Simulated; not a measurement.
# Ti3Cd, PBE: a self-consistent calculation at fixed positions

Program: an electronic-structure code (development build), plane waves with its own PAW datasets. The cell is a known structure type with other elements put in, at an estimated volume. It was generated, and needn't be a real material.

## Input

Lengths are in Å, energies in eV and positions fractional. Keys for the starting density, mixing and convergence are left out.

```yaml
crystal:
  lattice:
    - [4.250013, 0.0, 0.0]
    - [0.0, 4.250013, 0.0]
    - [0.0, 0.0, 4.009446]
  atoms:
    - { symbol: Ti, position: [0.0, 0.5, 0.5] }
    - { symbol: Ti, position: [0.5, 0.0, 0.5] }
    - { symbol: Cd, position: [0.0, 0.0, 0.0] }
    - { symbol: Ti, position: [0.5, 0.5, 0.0] }
kpoints:
  mp_grid: { grid: [4, 4, 5], shift: [0.0, 0.0, 0.0] }
magnetization:
  spin_polarized: false
scf:
  occupations: { method: fermi_dirac }
  lower_state_search: "off"
hamiltonian:
  pseudopotentials: { kind: paw }
  xc: pbe
basis:
  ecutwfc: 420
```

## Result

- Free energy: -15753.3576 eV per cell, -3938.3394 eV per atom (its zero depends on the PAW datasets)
- Energy extrapolated to zero smearing: -15753.2669 eV per cell
- Valence electrons: 56
- k-points at the start of the run: 18
- Spin: not polarised

Electrons near each atom are the smooth valence density's integral over a sphere (radii in Å: Ti 1.40, Cd 1.40). The spheres may overlap, only waves up to 11 Å⁻¹ are summed, and the values aren't ionic charges.

| Atom | Electrons |
|---|---|
| Ti 1 | 10.83 |
| Ti 2 | 10.83 |
| Cd 3 | 19.07 |
| Ti 4 | 10.85 |

Long-wave Fourier components of the smooth valence density, as its integral over the cell times exp(-iG·r), in electrons:

| h k l | d, Å | Re | Im |
|---|---|---|---|
| 0 1 0 | 4.250 | 7.03 | 0.00 |
| 1 0 0 | 4.250 | 7.03 | 0.00 |
| 0 0 1 | 4.009 | 6.91 | 0.00 |
| 1 1 0 | 3.005 | 6.26 | 0.00 |
| 1 -1 0 | 3.005 | 6.26 | 0.00 |
| 0 1 1 | 2.916 | 6.15 | 0.00 |
| 0 1 -1 | 2.916 | 6.15 | 0.00 |
| 1 0 1 | 2.916 | 6.15 | 0.00 |
| 1 0 -1 | 2.916 | 6.15 | 0.00 |
| 1 1 1 | 2.405 | 29.0 | 0.00 |
| 1 1 -1 | 2.405 | 29.0 | 0.00 |
| 1 -1 1 | 2.405 | 29.0 | 0.00 |
| 1 -1 -1 | 2.405 | 29.0 | 0.00 |
| 0 2 0 | 2.125 | 25.4 | 0.00 |

This state isn't known to be the ground state.
